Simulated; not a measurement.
# Zr2Mo4, PBE: a self-consistent calculation at fixed positions

Program: an electronic-structure code (development build), plane waves with its own PAW datasets. The cell is strained, with displaced atoms. It was generated, and needn't be a real material.

## Input

Lengths are in Å, energies in eV and positions fractional. Keys for the starting density, mixing and convergence are left out.

```yaml
crystal:
  lattice:
    - [0.029446, 4.008062, 3.807174]
    - [3.948876, 0.141736, 3.694883]
    - [4.104989, 4.051885, -0.014377]
  atoms:
    - { symbol: Zr, position: [0.003528, 0.002759, 0.995428] }
    - { symbol: Zr, position: [0.248677, 0.257124, 0.25999] }
    - { symbol: Mo, position: [0.625727, 0.62493, 0.630888] }
    - { symbol: Mo, position: [0.127347, 0.627924, 0.621325] }
    - { symbol: Mo, position: [0.622904, 0.621003, 0.121851] }
    - { symbol: Mo, position: [0.63175, 0.119498, 0.625539] }
kpoints:
  mp_grid: { grid: [4, 4, 4], shift: [0.0, 0.0, 0.5] }
magnetization:
  spin_polarized: false
scf:
  occupations: { method: fermi_dirac }
  lower_state_search: "off"
hamiltonian:
  pseudopotentials: { kind: paw }
  xc: pbe
basis:
  ecutwfc: 420
```

## Result

- Free energy: -28192.0635 eV per cell, -4698.6773 eV per atom (its zero depends on the PAW datasets)
- Energy extrapolated to zero smearing: -28192.0018 eV per cell
- Valence electrons: 80
- k-points at the start of the run: 32
- Spin: not polarised

Electrons near each atom are the smooth valence density's integral over a sphere (radii in Å: Zr 1.40, Mo 1.40). The spheres may overlap, only waves up to 11 Å⁻¹ are summed, and the values aren't ionic charges.

| Atom | Electrons |
|---|---|
| Zr 1 | 9.86 |
| Zr 2 | 9.87 |
| Mo 3 | 12.64 |
| Mo 4 | 12.65 |
| Mo 5 | 12.63 |
| Mo 6 | 12.72 |

Long-wave Fourier components of the smooth valence density, as its integral over the cell times exp(-iG·r), in electrons:

| h k l | d, Å | Re | Im |
|---|---|---|---|
| 0 0 1 | 4.585 | -6.76 | 7.04 |
| 1 1 1 | 4.564 | -5.04 | -7.21 |
| 1 0 0 | 4.529 | -6.25 | 6.42 |
| 0 1 0 | 4.353 | -6.54 | 6.43 |
| 0 1 1 | 4.007 | -1.03 | 0.91 |
| 1 0 1 | 3.955 | -1.26 | 0.48 |
| 1 1 0 | 3.756 | 0.71 | -0.02 |
| 1 1 2 | 2.884 | 11.2 | -0.81 |
| 1 0 -1 | 2.787 | 10.7 | 0.38 |
| 2 1 1 | 2.760 | 10.5 | -0.03 |
| 1 -1 0 | 2.751 | 10.5 | 0.65 |
| 1 2 1 | 2.696 | 10.1 | -0.39 |
| 0 1 -1 | 2.688 | 10.1 | -0.47 |
| 0 1 2 | 2.448 | 13.7 | 12.9 |

This state isn't known to be the ground state.
